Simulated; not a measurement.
# ReO6YSr2, r2SCAN: a self-consistent calculation at fixed positions

Program: an electronic-structure code (development build), plane waves with its own PAW datasets. The cell is disordered. It was generated, and needn't be a real material.

## Input

Lengths are in Å, energies in eV and positions fractional. Keys for the starting density, mixing and convergence are left out.

```yaml
crystal:
  lattice:
    - [5.112892, 0.022226, 1.267784]
    - [-0.953652, 5.598152, 1.42623]
    - [0.892129, -0.157341, 5.539422]
  atoms:
    - { symbol: Re, position: [0.479145, 0.432023, 0.865673] }
    - { symbol: O, position: [0.622043, 0.076969, 0.871712] }
    - { symbol: O, position: [0.631837, 0.678325, 0.118617] }
    - { symbol: O, position: [0.454153, 0.833627, 0.776751] }
    - { symbol: O, position: [0.772705, 0.790038, 0.777536] }
    - { symbol: O, position: [0.966034, 0.258223, 0.331603] }
    - { symbol: O, position: [0.237098, 0.666851, 0.096195] }
    - { symbol: "Y", position: [0.026452, 0.010834, 0.005746] }
    - { symbol: Sr, position: [0.401023, 0.084026, 0.368732] }
    - { symbol: Sr, position: [0.10441, 0.520931, 0.584468] }
kpoints:
  mp_grid: { grid: [4, 3, 4], shift: [0.0, 0.5, 0.0] }
magnetization:
  spin_polarized: false
scf:
  occupations: { method: fermi_dirac, width: 0.0105 }
  lower_state_search: "off"
hamiltonian:
  pseudopotentials: { kind: paw }
  xc: r2scan
basis:
  ecutwfc: 500
```

## Result

- Free energy: -25248.4820 eV per cell, -2524.8482 eV per atom (its zero depends on the PAW datasets)
- Energy extrapolated to zero smearing: -25248.4807 eV per cell
- Valence electrons: 82
- k-points at the start of the run: 26
- Spin: not polarised

Electrons near each atom are the smooth valence density's integral over a sphere (radii in Å: Re 1.40, O 0.95, Y 1.40, Sr 1.40). The spheres may overlap, only waves up to 11 Å⁻¹ are summed, and the values aren't ionic charges.

| Atom | Electrons |
|---|---|
| Re 1 | 13.35 |
| O 2 | 5.54 |
| O 3 | 5.47 |
| O 4 | 5.52 |
| O 5 | 5.51 |
| O 6 | 5.49 |
| O 7 | 5.54 |
| Y 8 | 8.81 |
| Sr 9 | 8.11 |
| Sr 10 | 8.19 |

Long-wave Fourier components of the smooth valence density, as its integral over the cell times exp(-iG·r), in electrons:

| h k l | d, Å | Re | Im |
|---|---|---|---|
| 0 1 0 | 5.650 | -0.47 | 2.94 |
| 0 0 1 | 5.006 | 16.1 | 9.86 |
| 1 0 0 | 4.761 | -9.98 | -3.77 |
| 1 0 1 | 4.524 | -14.3 | -6.23 |
| 0 1 1 | 4.309 | -3.21 | 3.02 |
| 1 -1 0 | 4.031 | 4.36 | 7.78 |
| 1 1 1 | 3.611 | 5.34 | 2.73 |
| 1 -1 1 | 3.457 | 13.5 | 4.49 |
| 0 1 -1 | 3.359 | 7.07 | 9.83 |
| 1 1 0 | 3.346 | 0.34 | 2.16 |
| 1 0 -1 | 2.897 | -3.26 | 12.7 |
| 1 -1 -1 | 2.896 | 13.0 | -3.17 |
| 0 2 0 | 2.825 | 3.83 | -4.14 |
| 0 2 1 | 2.769 | -11.2 | 6.52 |

This state isn't known to be the ground state.
